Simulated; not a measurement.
# O2TeNa2, PBEsol: a self-consistent calculation at fixed positions

Program: an electronic-structure code (development build), plane waves with its own PAW datasets. The cell is a known structure type with other elements put in, at an estimated volume. It was generated, and needn't be a real material.

## Input

Lengths are in Å, energies in eV and positions fractional. Keys for the starting density, mixing and convergence are left out.

```yaml
crystal:
  lattice:
    - [3.846702, 0.0, 0.0]
    - [-1.923351, 3.331346, 0.0]
    - [0.0, 0.0, 6.746362]
  atoms:
    - { symbol: O, position: [0.3333, 0.6667, 0.62] }
    - { symbol: O, position: [0.6667, 0.3333, 0.38] }
    - { symbol: Te, position: [0.0, 0.0, 0.0] }
    - { symbol: Na, position: [0.3333, 0.6667, 0.29] }
    - { symbol: Na, position: [0.6667, 0.3333, 0.71] }
kpoints:
  mp_grid: { grid: [5, 5, 3], shift: [0.0, 0.0, 0.0] }
magnetization:
  spin_polarized: false
scf:
  occupations: { method: fermi_dirac }
  lower_state_search: "off"
hamiltonian:
  pseudopotentials: { kind: paw }
  xc: pbesol
basis:
  ecutwfc: 420
```

## Result

- Free energy: -10969.9434 eV per cell, -2193.9887 eV per atom (its zero depends on the PAW datasets)
- Energy extrapolated to zero smearing: -10969.8452 eV per cell
- Valence electrons: 46
- k-points at the start of the run: 24
- Spin: not polarised

Electrons near each atom are the smooth valence density's integral over a sphere (radii in Å: O 0.95, Te 1.40, Na 1.40). The spheres may overlap, only waves up to 11 Å⁻¹ are summed, and the values aren't ionic charges.

| Atom | Electrons |
|---|---|
| O 1 | 5.31 |
| O 2 | 5.31 |
| Te 3 | 13.89 |
| Na 4 | 8.59 |
| Na 5 | 8.59 |

Long-wave Fourier components of the smooth valence density, as its integral over the cell times exp(-iG·r), in electrons:

| h k l | d, Å | Re | Im |
|---|---|---|---|
| 0 0 1 | 6.746 | 1.52 | 0.00 |
| 0 0 2 | 3.373 | -1.39 | 0.00 |
| 1 0 0 | 3.331 | -1.52 | 0.00 |
| 0 1 0 | 3.331 | -1.52 | 0.00 |
| 1 -1 0 | 3.331 | -1.54 | 0.00 |
| 0 1 1 | 2.987 | 20.0 | 0.00 |
| 0 1 -1 | 2.987 | 8.17 | 0.00 |
| 1 0 1 | 2.987 | 8.17 | 0.00 |
| 1 0 -1 | 2.987 | 20.0 | 0.00 |
| 1 -1 1 | 2.987 | 20.0 | 0.00 |
| 1 -1 -1 | 2.987 | 8.17 | 0.00 |
| 0 1 2 | 2.370 | 13.6 | 0.00 |
| 0 1 -2 | 2.370 | 11.2 | 0.00 |
| 1 0 2 | 2.370 | 11.2 | 0.00 |

This state isn't known to be the ground state.
